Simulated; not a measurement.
# CaMg, LDA: a self-consistent calculation at fixed positions

Program: an electronic-structure code (development build), plane waves with its own PAW datasets. The cell is a known structure type with other elements put in, at an estimated volume. It was generated, and needn't be a real material.

## Input

Lengths are in Å, energies in eV and positions fractional. Keys for the starting density, mixing and convergence are left out.

```yaml
crystal:
  lattice:
    - [3.762884, 0.0, 0.0]
    - [0.0, 3.762884, 0.0]
    - [0.0, 0.0, 3.762884]
  atoms:
    - { symbol: Ca, position: [0.5, 0.5, 0.5] }
    - { symbol: Mg, position: [0.0, 0.0, 0.0] }
kpoints:
  mp_grid: { grid: [5, 5, 5], shift: [0.5, 0.5, 0.5] }
magnetization:
  spin_polarized: false
scf:
  occupations: { method: gaussian, width: 0.0145 }
  lower_state_search: "off"
hamiltonian:
  pseudopotentials: { kind: paw }
  xc: lda
basis:
  ecutwfc: 420
```

## Result

- Free energy: -3674.3164 eV per cell, -1837.1582 eV per atom (its zero depends on the PAW datasets)
- Energy extrapolated to zero smearing: -3674.3160 eV per cell
- Valence electrons: 20
- k-points at the start of the run: 10
- Spin: not polarised

Electrons near each atom are the smooth valence density's integral over a sphere (radii in Å: Ca 1.40, Mg 1.40). The spheres may overlap, only waves up to 11 Å⁻¹ are summed, and the values aren't ionic charges.

| Atom | Electrons |
|---|---|
| Ca 1 | 8.49 |
| Mg 2 | 8.95 |

Long-wave Fourier components of the smooth valence density, as its integral over the cell times exp(-iG·r), in electrons:

| h k l | d, Å | Re | Im |
|---|---|---|---|
| 0 0 1 | 3.763 | 1.21 | 0.00 |
| 0 1 0 | 3.763 | 1.21 | 0.00 |
| 1 0 0 | 3.763 | 1.21 | 0.00 |
| 0 1 1 | 2.661 | 11.7 | 0.00 |
| 0 1 -1 | 2.661 | 11.7 | 0.00 |
| 1 0 1 | 2.661 | 11.7 | 0.00 |
| 1 0 -1 | 2.661 | 11.7 | 0.00 |
| 1 1 0 | 2.661 | 11.7 | 0.00 |
| 1 -1 0 | 2.661 | 11.7 | 0.00 |
| 1 1 1 | 2.172 | 1.94 | 0.00 |
| 1 1 -1 | 2.172 | 1.94 | 0.00 |
| 1 -1 1 | 2.172 | 1.94 | 0.00 |
| 1 -1 -1 | 2.172 | 1.94 | 0.00 |
| 0 0 2 | 1.881 | 8.82 | 0.00 |

This state isn't known to be the ground state.
